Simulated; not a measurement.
# F10Dy4Sb2, PBE: a self-consistent calculation at fixed positions

Program: an electronic-structure code (development build), plane waves with its own PAW datasets. The cell is a known structure type with other elements put in, then strained and with its atoms displaced. It was generated, and needn't be a real material.

## Input

Lengths are in Å, energies in eV and positions fractional. Keys for the starting density, mixing and convergence are left out.

```yaml
crystal:
  lattice:
    - [5.853185, -0.012823, 0.024557]
    - [2.940629, -6.602374, -0.09483]
    - [-0.025528, -0.101718, -6.491927]
  atoms:
    - { symbol: F, position: [0.338836, 0.773045, 0.034066] }
    - { symbol: F, position: [0.666403, 0.225528, 0.522472] }
    - { symbol: F, position: [0.103468, 0.214646, 0.967579] }
    - { symbol: F, position: [0.880615, 0.761729, 0.478064] }
    - { symbol: F, position: [0.683358, 0.218293, 0.960959] }
    - { symbol: F, position: [0.34739, 0.773789, 0.46886] }
    - { symbol: F, position: [0.89126, 0.778927, 0.036505] }
    - { symbol: F, position: [0.101931, 0.22341, 0.504641] }
    - { symbol: Dy, position: [0.569797, 0.846221, 0.743753] }
    - { symbol: Dy, position: [0.403211, 0.161506, 0.246498] }
    - { symbol: Dy, position: [0.244343, 0.506689, 0.73564] }
    - { symbol: Dy, position: [0.747272, 0.501254, 0.264401] }
    - { symbol: Sb, position: [0.930863, 0.170265, 0.754972] }
    - { symbol: Sb, position: [0.081151, 0.837752, 0.245463] }
    - { symbol: F, position: [0.753401, 0.469541, 0.751938] }
    - { symbol: F, position: [0.251413, 0.521141, 0.22465] }
kpoints:
  mp_grid: { grid: [4, 3, 3], shift: [0.5, 0.5, 0.5] }
magnetization:
  spin_polarized: false
scf:
  occupations: { method: fermi_dirac }
  lower_state_search: "off"
hamiltonian:
  pseudopotentials: { kind: paw }
  xc: pbe
basis:
  ecutwfc: 420
```

## Result

- Free energy: -63464.8124 eV per cell, -3966.5508 eV per atom (its zero depends on the PAW datasets)
- Energy extrapolated to zero smearing: -63463.2055 eV per cell
- Valence electrons: 180
- k-points at the start of the run: 18
- Spin: not polarised

Electrons near each atom are the smooth valence density's integral over a sphere (radii in Å: F 0.96, Dy 1.40, Sb 1.40). The spheres may overlap, only waves up to 11 Å⁻¹ are summed, and the values aren't ionic charges.

| Atom | Electrons |
|---|---|
| F 1 | 6.77 |
| F 2 | 6.74 |
| F 3 | 6.84 |
| F 4 | 6.73 |
| F 5 | 6.79 |
| F 6 | 6.76 |
| F 7 | 6.78 |
| F 8 | 6.76 |
| Dy 9 | 17.97 |
| Dy 10 | 17.98 |
| Dy 11 | 17.90 |
| Dy 12 | 17.90 |
| Sb 13 | 14.03 |
| Sb 14 | 13.64 |
| F 15 | 6.76 |
| F 16 | 6.74 |

Long-wave Fourier components of the smooth valence density, as its integral over the cell times exp(-iG·r), in electrons:

| h k l | d, Å | Re | Im |
|---|---|---|---|
| 0 1 0 | 6.593 | -7.23 | -0.12 |
| 0 0 1 | 6.489 | -2.05 | -0.96 |
| 1 1 0 | 5.359 | -0.04 | -4.79 |
| 1 0 0 | 5.341 | 0.22 | -1.87 |
| 0 1 1 | 4.701 | 6.25 | -0.41 |
| 0 1 -1 | 4.553 | 0.08 | -0.85 |
| 1 0 -1 | 4.166 | 10.4 | -1.51 |
| 1 1 1 | 4.143 | 9.56 | 2.54 |
| 1 1 -1 | 4.121 | -4.64 | 0.82 |
| 1 0 1 | 4.083 | -6.87 | -1.88 |
| 1 2 0 | 3.522 | -12.2 | -2.87 |
| 1 -1 0 | 3.507 | -7.20 | 1.43 |
| 0 2 0 | 3.297 | -25.0 | -1.88 |
| 0 0 2 | 3.245 | -41.4 | -1.40 |

This state isn't known to be the ground state.
